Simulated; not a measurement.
# Fe6Ge6Nb, PBE: a self-consistent calculation at fixed positions

Program: an electronic-structure code (development build), plane waves with its own PAW datasets. The cell is disordered. It was generated, and needn't be a real material.

## Input

Lengths are in Å, energies in eV and positions fractional. Keys for the starting density, mixing and convergence are left out.

```yaml
crystal:
  lattice:
    - [5.241201, 0.527413, -0.862478]
    - [-0.237119, 5.99464, -0.072987]
    - [0.571863, -1.365057, 5.722925]
  atoms:
    - { symbol: Fe, position: [0.700204, 0.828195, 0.260409] }
    - { symbol: Fe, position: [0.076221, 0.662015, 0.440466] }
    - { symbol: Fe, position: [0.209112, 0.395226, 0.086172] }
    - { symbol: Fe, position: [0.44667, 0.630997, 0.904033] }
    - { symbol: Fe, position: [0.336492, 0.236293, 0.687726] }
    - { symbol: Fe, position: [0.502723, 0.061694, 0.006199] }
    - { symbol: Ge, position: [0.037051, 0.233892, 0.362031] }
    - { symbol: Ge, position: [0.952127, 0.042686, 0.644468] }
    - { symbol: Ge, position: [0.752663, 0.415447, 0.127279] }
    - { symbol: Ge, position: [0.609837, 0.255575, 0.403525] }
    - { symbol: Nb, position: [0.892713, 0.487162, 0.750215] }
    - { symbol: Ge, position: [0.612549, 0.81977, 0.643687] }
    - { symbol: Ge, position: [0.232752, 0.884328, 0.20777] }
kpoints:
  mp_grid: { grid: [4, 3, 3], shift: [0.5, 0.5, 0.5] }
magnetization:
  spin_polarized: false
scf:
  occupations: { method: fermi_dirac }
  lower_state_search: "off"
hamiltonian:
  pseudopotentials: { kind: paw }
  xc: pbe
basis:
  ecutwfc: 420
```

## Result

- Free energy: -57197.0177 eV per cell, -4399.7706 eV per atom (its zero depends on the PAW datasets)
- Energy extrapolated to zero smearing: -57196.7203 eV per cell
- Valence electrons: 193
- k-points at the start of the run: 18
- Spin: not polarised

Electrons near each atom are the smooth valence density's integral over a sphere (radii in Å: Fe 1.40, Ge 1.40, Nb 1.40). The spheres may overlap, only waves up to 11 Å⁻¹ are summed, and the values aren't ionic charges.

| Atom | Electrons |
|---|---|
| Fe 1 | 16.08 |
| Fe 2 | 15.99 |
| Fe 3 | 16.01 |
| Fe 4 | 16.06 |
| Fe 5 | 16.03 |
| Fe 6 | 16.10 |
| Ge 7 | 13.89 |
| Ge 8 | 13.48 |
| Ge 9 | 13.58 |
| Ge 10 | 13.63 |
| Nb 11 | 11.69 |
| Ge 12 | 13.39 |
| Ge 13 | 13.32 |

Long-wave Fourier components of the smooth valence density, as its integral over the cell times exp(-iG·r), in electrons:

| h k l | d, Å | Re | Im |
|---|---|---|---|
| 0 1 0 | 5.810 | -1.48 | -8.75 |
| 0 0 1 | 5.715 | -2.75 | -13.3 |
| 1 0 0 | 5.314 | -8.78 | -0.45 |
| 0 1 -1 | 4.681 | -15.1 | 1.52 |
| 1 0 -1 | 4.038 | -31.5 | -0.20 |
| 1 1 0 | 4.007 | -22.4 | -1.96 |
| 1 -1 0 | 3.841 | -3.58 | 9.25 |
| 1 0 1 | 3.760 | -26.3 | -21.3 |
| 1 1 -1 | 3.686 | -5.72 | -7.63 |
| 0 1 1 | 3.655 | -11.0 | -1.20 |
| 1 -1 1 | 3.361 | -14.3 | 23.5 |
| 1 -1 -1 | 3.038 | 0.06 | -13.1 |
| 1 1 1 | 2.985 | -3.81 | -16.0 |
| 0 2 0 | 2.905 | -16.9 | 9.20 |

This state isn't known to be the ground state.
